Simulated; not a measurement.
# VO3Pb, PBE +U: a self-consistent calculation at fixed positions

Program: an electronic-structure code (development build), plane waves with its own PAW datasets. The cell is a known structure type with other elements put in, at an estimated volume. It was generated, and needn't be a real material.

## Input

Lengths are in Å, energies in eV and positions fractional. Keys for the starting density, mixing and convergence are left out.

```yaml
crystal:
  lattice:
    - [3.93042127, 0.0, 0.0]
    - [0.0, 3.93042127, 0.0]
    - [0.0, 0.0, 3.93042127]
  atoms:
    - { symbol: V, position: [0.0, 0.0, 0.0], spin: 1.0 }
    - { symbol: O, position: [0.5, 0.0, 0.0] }
    - { symbol: O, position: [0.0, 0.5, 0.0] }
    - { symbol: O, position: [0.0, 0.0, 0.5] }
    - { symbol: Pb, position: [0.5, 0.5, 0.5] }
kpoints:
  mp_grid: { grid: [5, 5, 5], shift: [0.0, 0.0, 0.0] }
magnetization:
  spin_polarized: true
scf:
  occupations: { method: fermi_dirac }
hamiltonian:
  pseudopotentials: { kind: paw }
  xc: pbe
  hubbard:
    projectors: all-electron-ortho-atomic
    sites: [{ species: V, l: d, u_eff: 4.91 }]
basis:
  ecutwfc: 420
```

## Result

- Free energy: -16518.5217 eV per cell, -3303.7043 eV per atom (its zero depends on the PAW datasets)
- Energy extrapolated to zero smearing: -16518.5190 eV per cell
- Valence electrons: 45
- k-points at the start of the run: 63 (the crystal's symmetry wasn't imposed)
- Spin: collinear
- Total spin moment of the cell: about 1.0 μB

Electrons near each atom are the smooth valence density's integral over a sphere (radii in Å: V 1.40, O 0.95, Pb 1.40). The spheres may overlap, only waves up to 11 Å⁻¹ are summed, and the values aren't ionic charges. The spin moments are the program's own, from other spheres that don't overlap.

| Atom | Electrons | Spin moment, μB |
|---|---|---|
| V 1 | 12.94 | 0.90 |
| O 2 | 5.69 | -0.04 |
| O 3 | 5.69 | -0.04 |
| O 4 | 5.69 | -0.04 |
| Pb 5 | 11.79 | 0.00 |

Eigenvalues of the Hubbard occupation matrices (spin up; spin down):

- V 1 3d: 0.23 0.23 0.33 0.33 0.98; 0.11 0.15 0.15 0.28 0.28

Long-wave Fourier components of the smooth valence density, as the integral over the cell of the density times exp(-iG·r), in electrons:

| h k l | d, Å | Re | Im |
|---|---|---|---|
| 0 0 1 | 3.930 | 5.32 | 0.00 |
| 0 1 0 | 3.930 | 5.32 | 0.00 |
| 1 0 0 | 3.930 | 5.32 | 0.00 |
| 0 1 1 | 2.779 | 10.3 | 0.00 |
| 0 1 -1 | 2.779 | 10.2 | 0.00 |
| 1 0 1 | 2.779 | 10.2 | 0.00 |
| 1 0 -1 | 2.779 | 10.3 | 0.00 |
| 1 1 0 | 2.779 | 10.3 | 0.00 |
| 1 -1 0 | 2.779 | 10.2 | 0.00 |
| 1 1 1 | 2.269 | -9.47 | 0.00 |
| 1 1 -1 | 2.269 | -9.47 | 0.00 |
| 1 -1 1 | 2.269 | -9.56 | 0.00 |
| 1 -1 -1 | 2.269 | -9.47 | 0.00 |
| 0 0 2 | 1.965 | 18.5 | 0.00 |

This state isn't known to be the ground state.
